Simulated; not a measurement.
# Sr2Ru2O4, PBE +U with spin-orbit coupling: a self-consistent calculation at fixed positions

Program: an electronic-structure code (development build), plane waves with its own PAW datasets. The cell is a known structure type with other elements put in, then strained and with its atoms displaced. It was generated, and needn't be a real material.

## Input

Lengths are in Å, energies in eV and positions fractional. Keys for the starting density, mixing and convergence are left out.

```yaml
crystal:
  lattice:
    - [3.642329, -0.007127, 0.019029]
    - [1.837447, -8.339285, -0.057068]
    - [-0.020804, -0.031863, -4.015773]
  atoms:
    - { symbol: Sr, position: [0.334429, 0.327743, 0.752773] }
    - { symbol: Sr, position: [0.658838, 0.676679, 0.242645] }
    - { symbol: Ru, position: [0.087581, 0.886935, 0.780052], spin: 2, spin_axis: [0.99998, -0.00196, 0.00522] }
    - { symbol: Ru, position: [0.950101, 0.108336, 0.231076], spin: 2, spin_axis: [0.99998, -0.00196, 0.00522] }
    - { symbol: O, position: [0.935479, 0.1107, 0.76763] }
    - { symbol: O, position: [0.058442, 0.903546, 0.228145] }
    - { symbol: O, position: [0.154836, 0.640951, 0.711059] }
    - { symbol: O, position: [0.891994, 0.37294, 0.250646] }
kpoints:
  mp_grid: { grid: [5, 2, 5], shift: [0.0, 0.5, 0.5] }
magnetization:
  noncollinear: true
  spin_orbit: true
scf:
  occupations: { method: fermi_dirac, width: 0.0156 }
hamiltonian:
  pseudopotentials: { kind: paw_fr }
  xc: pbe
  hubbard:
    projectors: all-electron-ortho-atomic
    sites: [{ species: Ru, l: d, u_eff: 0.56 }]
basis:
  ecutwfc: 420
```

## Result

- Free energy: -21118.5058 eV per cell, -2639.8132 eV per atom (its zero depends on the PAW datasets)
- Energy extrapolated to zero smearing: -21118.5050 eV per cell
- Valence electrons: 76
- k-points at the start of the run: 50
- Spin: spinor wavefunctions
- Total spin moment of the cell: about (0.7, -0.9, 2.1) μB

Electrons near each atom are the smooth valence density's integral over a sphere (radii in Å: Sr 1.40, Ru 1.40, O 0.95). The spheres may overlap, only waves up to 11 Å⁻¹ are summed, and the values aren't ionic charges. The spin moments are the program's own, under a smooth weight round each atom that overlaps its neighbours', so an atom can show some of a neighbour's spin and they needn't add up to the total.

| Atom | Electrons | Spin moment (x, y, z), μB |
|---|---|---|
| Sr 1 | 8.10 | 0.00, 0.00, 0.00 |
| Sr 2 | 8.11 | 0.00, 0.00, 0.01 |
| Ru 3 | 15.85 | 0.13, -0.27, 0.59 |
| Ru 4 | 16.06 | 0.38, -0.31, 0.81 |
| O 5 | 5.86 | 0.11, -0.12, 0.29 |
| O 6 | 6.01 | 0.11, -0.11, 0.29 |
| O 7 | 5.60 | 0.01, -0.03, 0.08 |
| O 8 | 5.59 | 0.03, -0.02, 0.06 |

Eigenvalues of the Hubbard occupation matrices (spin and orbital together):

- Ru 3 4d: 0.36 0.38 0.46 0.66 0.68 0.79 0.82 0.88 0.96 0.98
- Ru 4 4d: 0.37 0.39 0.49 0.56 0.69 0.73 0.81 0.88 0.97 0.99

Long-wave Fourier components of the smooth valence density, as its integral over the cell times exp(-iG·r), in electrons:

| h k l | d, Å | Re | Im |
|---|---|---|---|
| 0 1 0 | 8.335 | 16.1 | 0.36 |
| 0 2 0 | 4.167 | -1.61 | 0.23 |
| 0 0 1 | 4.015 | 4.01 | -0.21 |
| 0 1 1 | 3.640 | -1.36 | -0.42 |
| 0 1 -1 | 3.595 | 9.82 | 0.01 |
| 1 1 0 | 3.561 | 25.2 | -2.66 |
| 1 0 0 | 3.555 | 29.3 | -3.26 |
| 1 2 0 | 3.052 | 18.8 | 0.31 |
| 1 -1 0 | 3.041 | 13.0 | 0.49 |
| 0 2 1 | 2.915 | -7.83 | -0.16 |
| 0 2 -1 | 2.869 | 9.26 | 3.53 |
| 0 3 0 | 2.778 | 3.23 | -1.27 |
| 1 0 -1 | 2.680 | -14.2 | 2.16 |
| 1 1 -1 | 2.673 | 20.2 | -2.98 |

This state isn't known to be the ground state.
